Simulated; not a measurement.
# C2H2, PBE: a self-consistent calculation at fixed positions

Program: an electronic-structure code (development build), plane waves with its own PAW datasets. The system is an isolated atom, molecule or cluster in a periodic box.

## Input

Lengths are in Å, energies in eV and positions fractional. Keys for the starting density, mixing and convergence are left out.

```yaml
crystal:
  lattice:
    - [10.492633, 0.0, 0.0]
    - [0.0, 12.870312, 0.0]
    - [0.0, 0.0, 9.555764]
  atoms:
    - { symbol: C, position: [0.485207034, 0.454978376, 0.493823731], spin: 0.5 }
    - { symbol: C, position: [0.519188443, 0.54469773, 0.501777281], spin: 0.5 }
    - { symbol: H, position: [0.454190225, 0.376006614, 0.487888778], spin: 0.0 }
    - { symbol: H, position: [0.545809775, 0.623993386, 0.512111222], spin: 0.0 }
kpoints:
  mp_grid: { grid: [1, 1, 1], shift: [0.0, 0.0, 0.0] }
magnetization:
  spin_polarized: true
scf:
  occupations: { method: fermi_dirac }
hamiltonian:
  pseudopotentials: { kind: paw }
  xc: pbe
basis:
  ecutwfc: 420
total_charge: 1
```

## Result

- Free energy: -521.9553 eV per cell, -130.4888 eV per atom (its zero depends on the PAW datasets)
- Energy extrapolated to zero smearing: -521.9357 eV per cell
- Valence electrons: 9
- k-points at the start of the run: 1
- Spin: collinear
- Total spin moment of the cell: about 1.0 μB

Electrons near each atom are the smooth valence density's integral over a sphere (radii in Å: C 1.06, H 0.66). The spheres may overlap, only waves up to 11 Å⁻¹ are summed, and the values aren't ionic charges. The spin moments are the program's own, from other spheres that don't overlap.

| Atom | Electrons | Spin moment, μB |
|---|---|---|
| C 1 | 4.29 | 0.10 |
| C 2 | 4.30 | 0.10 |
| H 3 | 0.82 | -0.01 |
| H 4 | 0.83 | -0.01 |

Long-wave Fourier components of the smooth valence density, as its integral over the cell times exp(-iG·r), in electrons:

| h k l | d, Å | Re | Im |
|---|---|---|---|
| 0 1 0 | 12.870 | -8.08 | -0.01 |
| 1 0 0 | 10.493 | -8.56 | 0.10 |
| 0 0 1 | 9.556 | -8.53 | -0.10 |
| 1 1 0 | 8.133 | 7.21 | -0.08 |
| 1 -1 0 | 8.133 | 8.18 | -0.10 |
| 0 1 1 | 7.672 | 7.53 | 0.10 |
| 0 1 -1 | 7.672 | 7.76 | -0.09 |
| 1 0 1 | 7.065 | 8.07 | 0.00 |
| 1 0 -1 | 7.065 | 8.16 | -0.18 |
| 0 2 0 | 6.435 | 5.75 | 0.01 |
| 1 1 1 | 6.193 | -6.68 | -0.01 |
| 1 1 -1 | 6.193 | -6.97 | 0.16 |
| 1 -1 1 | 6.193 | -7.83 | 0.00 |
| 1 -1 -1 | 6.193 | -7.68 | 0.18 |

This state isn't known to be the ground state.
